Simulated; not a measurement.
# F6CdRe, BLYP with spin-orbit coupling: a self-consistent calculation at fixed positions

Program: an electronic-structure code (development build), plane waves with its own PAW datasets. The cell is a known structure type with other elements put in, at an estimated volume. It was generated, and needn't be a real material.

## Input

Lengths are in Å, energies in eV and positions fractional. Keys for the starting density, mixing and convergence are left out.

```yaml
crystal:
  lattice:
    - [5.027877, 0.0, 0.0]
    - [-2.513939, 4.35427, 0.0]
    - [-2.513939, 1.451423, 4.747454]
  atoms:
    - { symbol: F, position: [0.25, 0.083, 0.751] }
    - { symbol: F, position: [0.917, 0.416, 0.751] }
    - { symbol: F, position: [0.584, 0.75, 0.751] }
    - { symbol: F, position: [0.75, 0.917, 0.249] }
    - { symbol: F, position: [0.083, 0.584, 0.249] }
    - { symbol: F, position: [0.416, 0.25, 0.249] }
    - { symbol: Cd, position: [0.5, 0.5, 0.5] }
    - { symbol: Re, position: [0.0, 0.0, 0.0], spin: 2, spin_axis: [-0.45177, 0.26083, 0.85315] }
kpoints:
  mp_grid: { grid: [4, 4, 4], shift: [0.0, 0.0, 0.5] }
magnetization:
  noncollinear: true
  spin_orbit: true
scf:
  occupations: { method: fermi_dirac }
hamiltonian:
  pseudopotentials: { kind: paw_fr }
  xc: blyp
basis:
  ecutwfc: 420
```

## Result

- Free energy: -24056.6251 eV per cell, -3007.0781 eV per atom (its zero depends on the PAW datasets)
- Energy extrapolated to zero smearing: -24056.6235 eV per cell
- Valence electrons: 77
- k-points at the start of the run: 32
- Spin: spinor wavefunctions
- Total spin moment of the cell: about (-2.8, 0.2, 0.5) μB

Electrons near each atom are the smooth valence density's integral over a sphere (radii in Å: F 0.96, Cd 1.40, Re 1.40). The spheres may overlap, only waves up to 11 Å⁻¹ are summed, and the values aren't ionic charges. The spin moments are the program's own, under a smooth weight round each atom that overlaps its neighbours', so an atom can show some of a neighbour's spin and they needn't add up to the total.

| Atom | Electrons | Spin moment (x, y, z), μB |
|---|---|---|
| F 1 | 6.73 | -0.18, 0.01, 0.03 |
| F 2 | 6.73 | -0.17, 0.01, 0.04 |
| F 3 | 6.73 | -0.17, 0.02, 0.04 |
| F 4 | 6.73 | -0.18, 0.01, 0.03 |
| F 5 | 6.73 | -0.17, 0.01, 0.04 |
| F 6 | 6.73 | -0.17, 0.02, 0.04 |
| Cd 7 | 19.19 | -0.03, 0.00, 0.01 |
| Re 8 | 13.43 | -1.79, 0.14, 0.34 |

Long-wave Fourier components of the smooth valence density, as its integral over the cell times exp(-iG·r), in electrons:

| h k l | d, Å | Re | Im |
|---|---|---|---|
| 0 0 1 | 4.747 | -5.22 | 0.00 |
| 0 1 0 | 4.164 | -5.47 | 0.00 |
| 1 -1 -1 | 4.164 | -5.47 | 0.00 |
| 1 0 0 | 4.164 | -5.47 | 0.00 |
| 0 1 1 | 3.715 | 24.6 | 0.00 |
| 1 -1 0 | 3.715 | 24.6 | 0.00 |
| 1 0 -1 | 3.715 | 24.6 | 0.00 |
| 0 1 -1 | 2.756 | 20.0 | 0.00 |
| 1 -1 -2 | 2.756 | 20.0 | 0.00 |
| 1 0 1 | 2.756 | 20.0 | 0.00 |
| 1 -2 -1 | 2.514 | 3.79 | 0.00 |
| 1 1 0 | 2.514 | 3.79 | 0.00 |
| 2 -1 -1 | 2.514 | 3.78 | 0.00 |
| 1 0 -2 | 2.384 | -5.20 | 0.00 |

This state isn't known to be the ground state.
